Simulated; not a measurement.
# PdCrS2, r2SCAN: a self-consistent calculation at fixed positions

Program: an electronic-structure code (development build), plane waves with its own PAW datasets. The cell is a known structure type with other elements put in, then strained and with its atoms displaced. It was generated, and needn't be a real material.

## Input

Lengths are in Å, energies in eV and positions fractional. Keys for the starting density, mixing and convergence are left out.

```yaml
crystal:
  lattice:
    - [1.728228, 3.029457, -0.017766]
    - [-1.74567, 3.039527, -0.013019]
    - [-1.749608, 0.980013, 7.133587]
  atoms:
    - { symbol: Pd, position: [0.867403, 0.246711, 0.505319] }
    - { symbol: Cr, position: [0.325954, 0.353249, 0.971594] }
    - { symbol: S, position: [0.973393, 0.100746, 0.833446] }
    - { symbol: S, position: [0.703217, 0.563195, 0.161084] }
kpoints:
  mp_grid: { grid: [6, 6, 3], shift: [0.0, 0.0, 0.5] }
magnetization:
  spin_polarized: true
scf:
  occupations: { method: fermi_dirac }
hamiltonian:
  pseudopotentials: { kind: paw }
  xc: r2scan
basis:
  ecutwfc: 500
```

## Result

- Free energy: -12182.0282 eV per cell, -3045.5070 eV per atom (its zero depends on the PAW datasets)
- Energy extrapolated to zero smearing: -12181.9911 eV per cell
- Valence electrons: 44
- k-points at the start of the run: 56
- Spin: collinear
- Total spin moment of the cell: about 2.3 μB

Electrons near each atom are the smooth valence density's integral over a sphere (radii in Å: Pd 1.40, Cr 1.40, S 1.32). The spheres may overlap, only waves up to 11 Å⁻¹ are summed, and the values aren't ionic charges. The spin moments are the program's own, from other spheres that don't overlap.

| Atom | Electrons | Spin moment, μB |
|---|---|---|
| Pd 1 | 17.06 | -0.29 |
| Cr 2 | 13.77 | 2.46 |
| S 3 | 5.71 | -0.09 |
| S 4 | 5.42 | -0.10 |

Long-wave Fourier components of the smooth valence density, as its integral over the cell times exp(-iG·r), in electrons:

| h k l | d, Å | Re | Im |
|---|---|---|---|
| 0 0 1 | 7.136 | 1.43 | 2.89 |
| 0 0 2 | 3.568 | 19.6 | 2.59 |
| 1 1 0 | 3.009 | 6.84 | -2.99 |
| 0 1 1 | 2.992 | -2.10 | 6.89 |
| 1 0 0 | 2.975 | 5.30 | 3.17 |
| 1 1 1 | 2.912 | -13.8 | 15.5 |
| 0 1 0 | 2.911 | -5.58 | -19.2 |
| 1 0 -1 | 2.901 | -13.7 | -17.1 |
| 1 1 -1 | 2.651 | -8.62 | 11.5 |
| 0 1 2 | 2.629 | -1.23 | -15.2 |
| 1 0 1 | 2.614 | -7.68 | -12.1 |
| 0 1 -1 | 2.472 | -8.09 | 1.57 |
| 1 0 -2 | 2.470 | -1.83 | -0.58 |
| 1 1 2 | 2.464 | -0.46 | 1.32 |

This state isn't known to be the ground state.
